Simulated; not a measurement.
# SbPrNi, PBE +U: a self-consistent calculation at fixed positions

Program: an electronic-structure code (development build), plane waves with its own PAW datasets. The cell is a known structure type with other elements put in, at an estimated volume. It was generated, and needn't be a real material.

## Input

Lengths are in Å, energies in eV and positions fractional. Keys for the starting density, mixing and convergence are left out.

```yaml
crystal:
  lattice:
    - [0.0, 3.18269859, 3.18269859]
    - [3.18269859, 0.0, 3.18269859]
    - [3.18269859, 3.18269859, 0.0]
  atoms:
    - { symbol: Sb, position: [0.0, 0.0, 0.0] }
    - { symbol: Pr, position: [0.5, 0.5, 0.5], spin: 2.0 }
    - { symbol: Ni, position: [0.25, 0.25, 0.25], spin: -2.0 }
kpoints:
  mp_grid: { grid: [5, 5, 5], shift: [0.0, 0.0, 0.0] }
magnetization:
  spin_polarized: true
scf:
  occupations: { method: fermi_dirac, width: 0.0237 }
hamiltonian:
  pseudopotentials: { kind: paw }
  xc: pbe
  hubbard:
    projectors: atomic
    sites:
      - { species: Ni, l: d, u: 2.17, j: 1.0 }
      - { species: Pr, l: f, u: 6.12, j: 0.72 }
basis:
  ecutwfc: 420
```

## Result

- Free energy: -19260.2634 eV per cell, -6420.0878 eV per atom (its zero depends on the PAW datasets)
- Energy extrapolated to zero smearing: -19260.2634 eV per cell
- Valence electrons: 46
- k-points at the start of the run: 63 (the crystal's symmetry wasn't imposed)
- Spin: collinear
- Total spin moment of the cell: about 2.0 μB

Electrons near each atom are the smooth valence density's integral over a sphere (radii in Å: Sb 1.40, Pr 1.40, Ni 1.38). The spheres may overlap, only waves up to 11 Å⁻¹ are summed, and the values aren't ionic charges. The spin moments are the program's own, from other spheres that don't overlap.

| Atom | Electrons | Spin moment, μB |
|---|---|---|
| Sb 1 | 13.30 | -0.02 |
| Pr 2 | 10.58 | 1.96 |
| Ni 3 | 17.84 | -0.04 |

Long-wave Fourier components of the smooth valence density, as the integral over the cell of the density times exp(-iG·r), in electrons:

| h k l | d, Å | Re | Im |
|---|---|---|---|
| 0 0 1 | 3.675 | 3.15 | -14.9 |
| 0 1 0 | 3.675 | 3.16 | -14.9 |
| 1 0 0 | 3.675 | 3.16 | -14.9 |
| 1 1 1 | 3.675 | 3.16 | 14.9 |
| 0 1 1 | 3.183 | 1.33 | 0.00 |
| 1 0 1 | 3.183 | 1.33 | 0.00 |
| 1 1 0 | 3.183 | 1.33 | 0.00 |
| 0 1 -1 | 2.251 | 21.5 | 0.00 |
| 1 0 -1 | 2.251 | 21.5 | 0.00 |
| 1 1 2 | 2.251 | 21.5 | 0.00 |
| 1 2 1 | 2.251 | 21.4 | 0.00 |
| 1 -1 0 | 2.251 | 21.4 | 0.00 |
| 2 1 1 | 2.251 | 21.4 | 0.00 |
| 0 1 2 | 1.919 | 3.41 | 10.1 |

This state isn't known to be the ground state. An open f shell has many self-consistent states, and a run often ends in a higher one.
